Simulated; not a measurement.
# Ge4Ce2, PBE: a self-consistent calculation at fixed positions

Program: an electronic-structure code (development build), plane waves with its own PAW datasets. The cell is strained, with displaced atoms. It was generated, and needn't be a real material.

## Input

Lengths are in Å, energies in eV and positions fractional. Keys for the starting density, mixing and convergence are left out.

```yaml
crystal:
  lattice:
    - [0.053553, 4.367384, -0.00445]
    - [4.101164, 0.053553, 0.052241]
    - [1.989369, 2.217964, -6.630439]
  atoms:
    - { symbol: Ge, position: [0.453525, 0.465987, 0.166034] }
    - { symbol: Ge, position: [0.152382, 0.675489, 0.657567] }
    - { symbol: Ge, position: [0.351582, 0.886066, 0.338798] }
    - { symbol: Ge, position: [0.549607, 0.416825, 0.846368] }
    - { symbol: Ce, position: [0.943577, 0.054251, 0.015809] }
    - { symbol: Ce, position: [0.682855, 0.274209, 0.512575] }
kpoints:
  mp_grid: { grid: [4, 5, 3], shift: [0.5, 0.0, 0.5] }
magnetization:
  spin_polarized: false
scf:
  occupations: { method: fermi_dirac }
  lower_state_search: "off"
hamiltonian:
  pseudopotentials: { kind: paw }
  xc: pbe
basis:
  ecutwfc: 420
```

## Result

- Free energy: -30331.2525 eV per cell, -5055.2087 eV per atom (its zero depends on the PAW datasets)
- Energy extrapolated to zero smearing: -30331.0733 eV per cell
- Valence electrons: 80
- k-points at the start of the run: 30
- Spin: not polarised

Electrons near each atom are the smooth valence density's integral over a sphere (radii in Å: Ge 1.40, Ce 1.40). The spheres may overlap, only waves up to 11 Å⁻¹ are summed, and the values aren't ionic charges.

| Atom | Electrons |
|---|---|
| Ge 1 | 13.47 |
| Ge 2 | 13.41 |
| Ge 3 | 13.60 |
| Ge 4 | 13.51 |
| Ce 5 | 9.54 |
| Ce 6 | 9.54 |

Long-wave Fourier components of the smooth valence density, as the integral over the cell of the density times exp(-iG·r), in electrons:

| h k l | d, Å | Re | Im |
|---|---|---|---|
| 0 0 1 | 6.653 | -0.09 | -0.86 |
| 1 0 1 | 4.152 | -7.94 | 17.1 |
| 1 0 0 | 4.145 | -18.1 | -9.18 |
| 0 1 0 | 3.946 | -11.8 | 0.34 |
| 0 1 1 | 3.889 | -4.57 | -19.7 |
| 0 0 2 | 3.326 | -6.72 | -1.49 |
| 1 0 2 | 3.116 | 6.20 | 1.41 |
| 1 0 -1 | 3.107 | 1.44 | -3.33 |
| 0 1 -1 | 3.050 | -6.66 | 0.13 |
| 1 1 1 | 3.027 | -6.18 | 6.37 |
| 0 1 2 | 2.972 | 13.5 | 0.94 |
| 1 -1 0 | 2.951 | -3.22 | -9.43 |
| 1 1 0 | 2.773 | 30.0 | 6.49 |
| 1 1 2 | 2.737 | 16.1 | -4.27 |

This state isn't known to be the ground state. Spin polarisation was switched off, and a magnetic state may lie much lower.
